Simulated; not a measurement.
# Te4Na8, r2SCAN: a self-consistent calculation at fixed positions

Program: an electronic-structure code (development build), plane waves with its own PAW datasets. The cell is a known structure type with other elements put in, at an estimated volume, with no exact symmetry. It was generated, and needn't be a real material.

## Input

Lengths are in Å, energies in eV and positions fractional. Keys for the starting density, mixing and convergence are left out.

```yaml
crystal:
  lattice:
    - [7.06529405, 0.04114094, 0.00918072]
    - [0.02527249, 4.29811937, 0.01241848]
    - [0.01098453, 0.02418819, 8.39142433]
  atoms:
    - { symbol: Te, position: [0.235969, 0.235592, 0.897037] }
    - { symbol: Te, position: [0.251857, 0.7875, 0.389751] }
    - { symbol: Te, position: [0.760011, 0.257445, 0.601691] }
    - { symbol: Te, position: [0.745291, 0.713305, 0.111814] }
    - { symbol: Na, position: [0.145185, 0.250964, 0.576758] }
    - { symbol: Na, position: [0.369584, 0.762863, 0.079262] }
    - { symbol: Na, position: [0.640106, 0.246563, 0.922438] }
    - { symbol: Na, position: [0.843431, 0.733628, 0.433024] }
    - { symbol: Na, position: [0.016963, 0.253796, 0.186924] }
    - { symbol: Na, position: [0.478635, 0.742756, 0.678299] }
    - { symbol: Na, position: [0.516969, 0.210491, 0.317692] }
    - { symbol: Na, position: [0.981724, 0.734618, 0.814363] }
kpoints:
  mp_grid: { grid: [3, 4, 2], shift: [0.0, 0.0, 0.0] }
magnetization:
  spin_polarized: false
scf:
  occupations: { method: fermi_dirac, width: 0.0361 }
  lower_state_search: "off"
hamiltonian:
  pseudopotentials: { kind: paw }
  xc: r2scan
basis:
  ecutwfc: 500
```

## Result

- Free energy: -39897.5133 eV per cell, -3324.7928 eV per atom (its zero depends on the PAW datasets)
- Energy extrapolated to zero smearing: -39897.5133 eV per cell
- Valence electrons: 136
- k-points at the start of the run: 14
- Spin: not polarised

Electrons near each atom are the smooth valence density's integral over a sphere (radii in Å: Te 1.40, Na 1.40). The spheres may overlap, only waves up to 11 Å⁻¹ are summed, and the values aren't ionic charges.

| Atom | Electrons |
|---|---|
| Te 1 | 14.40 |
| Te 2 | 14.41 |
| Te 3 | 14.43 |
| Te 4 | 14.41 |
| Na 5 | 8.61 |
| Na 6 | 8.61 |
| Na 7 | 8.55 |
| Na 8 | 8.64 |
| Na 9 | 8.39 |
| Na 10 | 8.35 |
| Na 11 | 8.42 |
| Na 12 | 8.39 |

Long-wave Fourier components of the smooth valence density, as its integral over the cell times exp(-iG·r), in electrons:

| h k l | d, Å | Re | Im |
|---|---|---|---|
| 0 0 1 | 8.391 | -1.05 | -1.02 |
| 1 0 0 | 7.065 | 0.34 | 0.53 |
| 1 0 1 | 5.411 | -4.35 | 1.48 |
| 1 0 -1 | 5.398 | -4.87 | -3.21 |
| 0 1 0 | 4.298 | 1.15 | -0.47 |
| 0 0 2 | 4.196 | 8.63 | -0.81 |
| 0 1 1 | 3.834 | 12.6 | -2.43 |
| 0 1 -1 | 3.816 | -17.3 | 1.64 |
| 1 1 0 | 3.691 | -3.80 | -10.5 |
| 1 -1 0 | 3.653 | -2.42 | -4.30 |
| 1 0 2 | 3.611 | 21.9 | 1.46 |
| 1 0 -2 | 3.603 | -22.8 | 0.58 |
| 2 0 0 | 3.533 | -21.9 | -0.65 |
| 1 1 1 | 3.386 | -17.0 | 1.53 |

This state isn't known to be the ground state.
